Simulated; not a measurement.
# Ga2N2, PBE: a self-consistent calculation at fixed positions

Program: an electronic-structure code (development build), plane waves with its own PAW datasets. The cell is strained, with displaced atoms. It was generated, and needn't be a real material.

## Input

Lengths are in Å, energies in eV and positions fractional. Keys for the starting density, mixing and convergence are left out.

```yaml
crystal:
  lattice:
    - [1.571714, 2.711404, -0.002507]
    - [-1.568079, 2.709306, -0.000449]
    - [-0.003343, -0.002773, 5.068178]
  atoms:
    - { symbol: Ga, position: [0.31732, 0.345525, 0.989532] }
    - { symbol: Ga, position: [0.659116, 0.664494, 0.51252] }
    - { symbol: "N", position: [0.321961, 0.340557, 0.383468] }
    - { symbol: "N", position: [0.673921, 0.674991, 0.880899] }
kpoints:
  mp_grid: { grid: [7, 7, 4], shift: [0.5, 0.0, 0.5] }
magnetization:
  spin_polarized: false
scf:
  occupations: { method: fermi_dirac }
  lower_state_search: "off"
hamiltonian:
  pseudopotentials: { kind: paw }
  xc: pbe
basis:
  ecutwfc: 420
```

## Result

- Free energy: -8335.4766 eV per cell, -2083.8692 eV per atom (its zero depends on the PAW datasets)
- Energy extrapolated to zero smearing: -8335.4766 eV per cell
- Valence electrons: 36
- k-points at the start of the run: 98
- Spin: not polarised

Electrons near each atom are the smooth valence density's integral over a sphere (radii in Å: Ga 1.40, N 1.02). The spheres may overlap, only waves up to 11 Å⁻¹ are summed, and the values aren't ionic charges.

| Atom | Electrons |
|---|---|
| Ga 1 | 13.25 |
| Ga 2 | 13.31 |
| N 3 | 5.04 |
| N 4 | 5.16 |

Long-wave Fourier components of the smooth valence density, as its integral over the cell times exp(-iG·r), in electrons:

| h k l | d, Å | Re | Im |
|---|---|---|---|
| 0 0 1 | 5.068 | -0.07 | 1.62 |
| 1 0 0 | 2.719 | -11.1 | -0.62 |
| 0 1 0 | 2.715 | -12.5 | 0.47 |
| 1 1 0 | 2.710 | -11.9 | -0.23 |
| 0 0 2 | 2.534 | 16.8 | 5.79 |
| 1 0 -1 | 2.397 | 4.42 | -9.56 |
| 0 1 1 | 2.394 | -3.63 | -10.2 |
| 1 0 1 | 2.394 | -2.45 | -10.8 |
| 0 1 -1 | 2.393 | 3.14 | -9.27 |
| 1 1 -1 | 2.391 | -3.96 | 11.1 |
| 1 1 1 | 2.389 | 2.54 | 9.69 |
| 1 0 -2 | 1.855 | -8.01 | 0.83 |
| 0 1 2 | 1.853 | -5.70 | -1.56 |
| 0 1 -2 | 1.852 | -8.68 | 1.86 |

This state isn't known to be the ground state.
